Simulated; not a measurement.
# Ca2Sb2, ωPBEh: a self-consistent calculation at fixed positions

Program: an electronic-structure code (development build), plane waves with its own PAW datasets. The cell is a known structure type with other elements put in, then strained and with its atoms displaced. It was generated, and needn't be a real material.

## Input

Lengths are in Å, energies in eV and positions fractional. Keys for the starting density, mixing and convergence are left out.

```yaml
crystal:
  lattice:
    - [3.904217, 0.001899, -0.04654]
    - [-1.950464, 3.473338, 0.008481]
    - [-2.05591, 1.118856, 8.818927]
  atoms:
    - { symbol: Ca, position: [0.230829, 0.745543, 0.674286] }
    - { symbol: Ca, position: [0.794494, 0.235765, 0.319392] }
    - { symbol: Sb, position: [0.390531, 0.635389, 0.14168] }
    - { symbol: Sb, position: [0.563526, 0.386125, 0.852256] }
kpoints:
  mp_grid: { grid: [4, 4, 1], shift: [0, 0, 0] }
magnetization:
  spin_polarized: false
scf:
  occupations: { method: fermi_dirac, width: 0.0177 }
hamiltonian:
  pseudopotentials: { kind: paw }
  xc: wpbeh
basis:
  ecutwfc: 420
```

## Result

The hybrid ran on the mesh above. Its free energy and density were then corrected to a 5×5×2 mesh, by adding the change that a PBE run showed between the two meshes.

- Free energy: -16605.7936 eV per cell, -4151.4484 eV per atom (its zero depends on the PAW datasets)
- Valence electrons: 50
- k-points at the start of the run: 10
- Spin: not polarised

Electrons near each atom are the smooth valence density's integral over a sphere (radii in Å: Ca 1.40, Sb 1.40). The spheres may overlap, only waves up to 11 Å⁻¹ are summed, and the values aren't ionic charges.

| Atom | Electrons |
|---|---|
| Ca 1 | 8.68 |
| Ca 2 | 8.63 |
| Sb 3 | 13.16 |
| Sb 4 | 13.18 |

Long-wave Fourier components of the smooth valence density, as its integral over the cell times exp(-iG·r), in electrons:

| h k l | d, Å | Re | Im |
|---|---|---|---|
| 0 0 1 | 8.799 | 9.19 | 0.17 |
| 0 0 2 | 4.399 | -14.7 | -0.58 |
| 0 1 0 | 3.448 | -13.6 | 0.98 |
| 1 -1 -1 | 3.381 | -9.15 | -2.75 |
| 1 0 0 | 3.366 | -14.1 | -2.61 |
| 0 1 1 | 3.353 | -8.58 | -1.00 |
| 1 0 -1 | 3.317 | -13.8 | 0.90 |
| 1 -1 0 | 3.281 | -6.86 | 2.62 |
| 0 1 -1 | 3.085 | -7.71 | 1.95 |
| 1 -1 -2 | 3.044 | -8.85 | -4.66 |
| 1 0 1 | 2.995 | -7.26 | -3.20 |
| 0 0 3 | 2.933 | -5.23 | -0.28 |
| 1 0 -2 | 2.894 | 19.2 | 0.50 |
| 0 1 2 | 2.891 | 23.0 | 0.35 |

This state isn't known to be the ground state.
